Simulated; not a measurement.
# O6Li6Te, r2SCAN: a self-consistent calculation at fixed positions

Program: an electronic-structure code (development build), plane waves with its own PAW datasets. The cell is strained, with displaced atoms. It was generated, and needn't be a real material.

## Input

Lengths are in Å, energies in eV and positions fractional. Keys for the starting density, mixing and convergence are left out.

```yaml
crystal:
  lattice:
    - [3.912417, 2.260648, 2.295708]
    - [-3.918379, 2.266597, 2.30002]
    - [0.002171, -4.525737, 2.296379]
  atoms:
    - { symbol: O, position: [0.918197, 0.198299, 0.300383] }
    - { symbol: O, position: [0.30918, 0.899823, 0.192017] }
    - { symbol: O, position: [0.195687, 0.281017, 0.909388] }
    - { symbol: O, position: [0.100808, 0.791879, 0.692679] }
    - { symbol: O, position: [0.681484, 0.080119, 0.788824] }
    - { symbol: O, position: [0.775899, 0.654369, 0.048619] }
    - { symbol: Li, position: [0.569005, 0.330846, 0.117732] }
    - { symbol: Li, position: [0.103774, 0.618356, 0.276865] }
    - { symbol: Li, position: [0.334057, 0.07513, 0.582872] }
    - { symbol: Li, position: [0.399605, 0.711998, 0.903297] }
    - { symbol: Li, position: [0.912099, 0.415844, 0.740696] }
    - { symbol: Li, position: [0.715589, 0.911624, 0.373878] }
    - { symbol: Te, position: [0.045615, 0.990925, 0.030615] }
kpoints:
  mp_grid: { grid: [4, 4, 4], shift: [0.0, 0.0, 0.0] }
magnetization:
  spin_polarized: false
scf:
  occupations: { method: fermi_dirac }
  lower_state_search: "off"
hamiltonian:
  pseudopotentials: { kind: paw }
  xc: r2scan
basis:
  ecutwfc: 500
```

## Result

- Free energy: -11642.5328 eV per cell, -895.5794 eV per atom (its zero depends on the PAW datasets)
- Energy extrapolated to zero smearing: -11642.5328 eV per cell
- Valence electrons: 70
- k-points at the start of the run: 36
- Spin: not polarised

Electrons near each atom are the smooth valence density's integral over a sphere (radii in Å: O 0.95, Li 1.40, Te 1.40). The spheres may overlap, only waves up to 11 Å⁻¹ are summed, and the values aren't ionic charges.

| Atom | Electrons |
|---|---|
| O 1 | 5.84 |
| O 2 | 6.16 |
| O 3 | 5.92 |
| O 4 | 5.85 |
| O 5 | 5.71 |
| O 6 | 5.80 |
| Li 7 | 3.55 |
| Li 8 | 3.99 |
| Li 9 | 3.85 |
| Li 10 | 4.19 |
| Li 11 | 3.80 |
| Li 12 | 3.87 |
| Te 13 | 16.38 |

Long-wave Fourier components of the smooth valence density, as its integral over the cell times exp(-iG·r), in electrons:

| h k l | d, Å | Re | Im |
|---|---|---|---|
| 0 1 0 | 4.839 | 19.4 | 1.32 |
| 0 0 1 | 4.836 | 21.2 | -1.32 |
| 1 0 0 | 4.831 | 17.8 | -4.03 |
| 0 1 -1 | 3.921 | 3.39 | 2.52 |
| 1 0 -1 | 3.916 | 5.25 | -0.72 |
| 1 -1 0 | 3.915 | 2.60 | -4.53 |
| 1 1 0 | 3.073 | 7.54 | -4.41 |
| 0 1 1 | 3.073 | 5.07 | -0.81 |
| 1 0 1 | 3.071 | 6.24 | -3.87 |
| 1 1 -1 | 3.046 | 12.4 | -1.29 |
| 1 -1 1 | 3.043 | 13.6 | -6.16 |
| 1 -1 -1 | 3.042 | 12.9 | -1.47 |
| 0 2 0 | 2.420 | -0.37 | -0.59 |
| 0 0 2 | 2.418 | -2.30 | -2.24 |

This state isn't known to be the ground state.
